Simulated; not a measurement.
# Pd2B2Tl4, PBE: a self-consistent calculation at fixed positions

Program: an electronic-structure code (development build), plane waves with its own PAW datasets. The cell is a known structure type with other elements put in, at an estimated volume. It was generated, and needn't be a real material.

## Input

Lengths are in Å, energies in eV and positions fractional. Keys for the starting density, mixing and convergence are left out.

```yaml
crystal:
  lattice:
    - [4.080095, 0.0, 0.0]
    - [2.040048, -4.921756, 0.0]
    - [0.0, 0.0, -7.415645]
  atoms:
    - { symbol: Pd, position: [0.28306, 0.43388, 0.75] }
    - { symbol: Pd, position: [0.71694, 0.56612, 0.25] }
    - { symbol: B, position: [0.56698, 0.86604, 0.75] }
    - { symbol: B, position: [0.43302, 0.13396, 0.25] }
    - { symbol: Tl, position: [0.14403, 0.71194, 0.44878] }
    - { symbol: Tl, position: [0.85597, 0.28806, 0.94878] }
    - { symbol: Tl, position: [0.85597, 0.28806, 0.55122] }
    - { symbol: Tl, position: [0.14403, 0.71194, 0.05122] }
kpoints:
  mp_grid: { grid: [5, 4, 3], shift: [0.5, 0.0, 0.5] }
magnetization:
  spin_polarized: false
scf:
  occupations: { method: gaussian, width: 0.0759 }
  lower_state_search: "off"
hamiltonian:
  pseudopotentials: { kind: paw }
  xc: pbe
basis:
  ecutwfc: 420
```

## Result

- Free energy: -60024.3199 eV per cell, -7503.0400 eV per atom (its zero depends on the PAW datasets)
- Energy extrapolated to zero smearing: -60024.3127 eV per cell
- Valence electrons: 94
- k-points at the start of the run: 22
- Spin: not polarised

Electrons near each atom are the smooth valence density's integral over a sphere (radii in Å: Pd 1.40, B 1.15, Tl 1.40). The spheres may overlap, only waves up to 11 Å⁻¹ are summed, and the values aren't ionic charges.

| Atom | Electrons |
|---|---|
| Pd 1 | 17.59 |
| Pd 2 | 17.59 |
| B 3 | 2.05 |
| B 4 | 2.05 |
| Tl 5 | 11.50 |
| Tl 6 | 11.50 |
| Tl 7 | 11.50 |
| Tl 8 | 11.50 |

Long-wave Fourier components of the smooth valence density, as its integral over the cell times exp(-iG·r), in electrons:

| h k l | d, Å | Re | Im |
|---|---|---|---|
| 0 1 0 | 4.922 | -34.3 | 0.00 |
| 0 1 1 | 4.101 | 19.7 | 0.00 |
| 0 1 -1 | 4.101 | -19.7 | 0.00 |
| 1 0 0 | 3.769 | 12.2 | 0.00 |
| 1 1 0 | 3.769 | 12.2 | 0.00 |
| 0 0 2 | 3.708 | -3.42 | 0.00 |
| 1 1 1 | 3.360 | -15.9 | 0.00 |
| 1 1 -1 | 3.360 | 15.9 | 0.00 |
| 1 0 1 | 3.360 | 15.9 | 0.00 |
| 1 0 -1 | 3.360 | -15.9 | 0.00 |
| 0 1 2 | 2.962 | 14.4 | 0.00 |
| 0 1 -2 | 2.962 | 14.4 | 0.00 |
| 1 0 2 | 2.643 | 17.7 | 0.00 |
| 1 0 -2 | 2.643 | 17.7 | 0.00 |

This state isn't known to be the ground state.
